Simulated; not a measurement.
# Gd2NiO5Ba, PBE: a self-consistent calculation at fixed positions

Program: an electronic-structure code (development build), plane waves with its own PAW datasets. The cell is strained, with displaced atoms. It was generated, and needn't be a real material.

## Input

Lengths are in Å, energies in eV and positions fractional. Keys for the starting density, mixing and convergence are left out.

```yaml
crystal:
  lattice:
    - [-0.012383, 5.823931, -0.010294]
    - [3.79121, -0.008032, -0.009937]
    - [1.904497, 2.918085, -5.833062]
  atoms:
    - { symbol: Gd, position: [0.212528, 0.207646, 0.592027] }
    - { symbol: Gd, position: [0.798981, 0.796429, 0.4039] }
    - { symbol: Ni, position: [0.001569, 0.50675, 0.000374] }
    - { symbol: O, position: [0.386018, 0.643777, 0.714597] }
    - { symbol: O, position: [0.915578, 0.654247, 0.708864] }
    - { symbol: O, position: [0.61191, 0.360772, 0.297905] }
    - { symbol: O, position: [0.094552, 0.371043, 0.293695] }
    - { symbol: O, position: [0.005689, 0.002554, 0.993986] }
    - { symbol: Ba, position: [0.502156, 0.998205, 0.997261] }
kpoints:
  mp_grid: { grid: [4, 5, 3], shift: [0.5, 0.0, 0.5] }
magnetization:
  spin_polarized: false
scf:
  occupations: { method: fermi_dirac }
  lower_state_search: "off"
hamiltonian:
  pseudopotentials: { kind: paw }
  xc: pbe
basis:
  ecutwfc: 420
```

## Result

- Free energy: -33286.9183 eV per cell, -3698.5465 eV per atom (its zero depends on the PAW datasets)
- Energy extrapolated to zero smearing: -33286.1102 eV per cell
- Valence electrons: 94
- k-points at the start of the run: 30
- Spin: not polarised

Electrons near each atom are the smooth valence density's integral over a sphere (radii in Å: Gd 1.40, Ni 1.38, O 0.95, Ba 1.40). The spheres may overlap, only waves up to 11 Å⁻¹ are summed, and the values aren't ionic charges.

| Atom | Electrons |
|---|---|
| Gd 1 | 15.96 |
| Gd 2 | 15.92 |
| Ni 3 | 17.97 |
| O 4 | 5.62 |
| O 5 | 5.62 |
| O 6 | 5.63 |
| O 7 | 5.62 |
| O 8 | 5.73 |
| Ba 9 | 7.36 |

Long-wave Fourier components of the smooth valence density, as its integral over the cell times exp(-iG·r), in electrons:

| h k l | d, Å | Re | Im |
|---|---|---|---|
| 0 0 1 | 5.823 | -1.73 | 0.13 |
| 1 0 1 | 5.216 | 25.1 | -0.40 |
| 1 0 0 | 5.202 | 23.8 | -0.91 |
| 0 1 1 | 3.611 | -9.29 | 1.73 |
| 0 1 0 | 3.599 | -11.0 | 1.10 |
| 1 0 2 | 3.235 | -4.16 | 0.06 |
| 1 0 -1 | 3.225 | -3.56 | 0.26 |
| 1 -1 0 | 3.183 | 7.85 | -1.02 |
| 1 1 1 | 3.171 | 7.85 | -0.07 |
| 2 0 1 | 2.912 | 23.8 | -0.83 |
| 0 0 2 | 2.911 | 13.5 | 1.31 |
| 1 -1 -1 | 2.796 | -27.9 | 0.07 |
| 1 1 2 | 2.792 | -27.4 | 0.76 |
| 1 -1 1 | 2.790 | -27.8 | 0.37 |

This state isn't known to be the ground state.
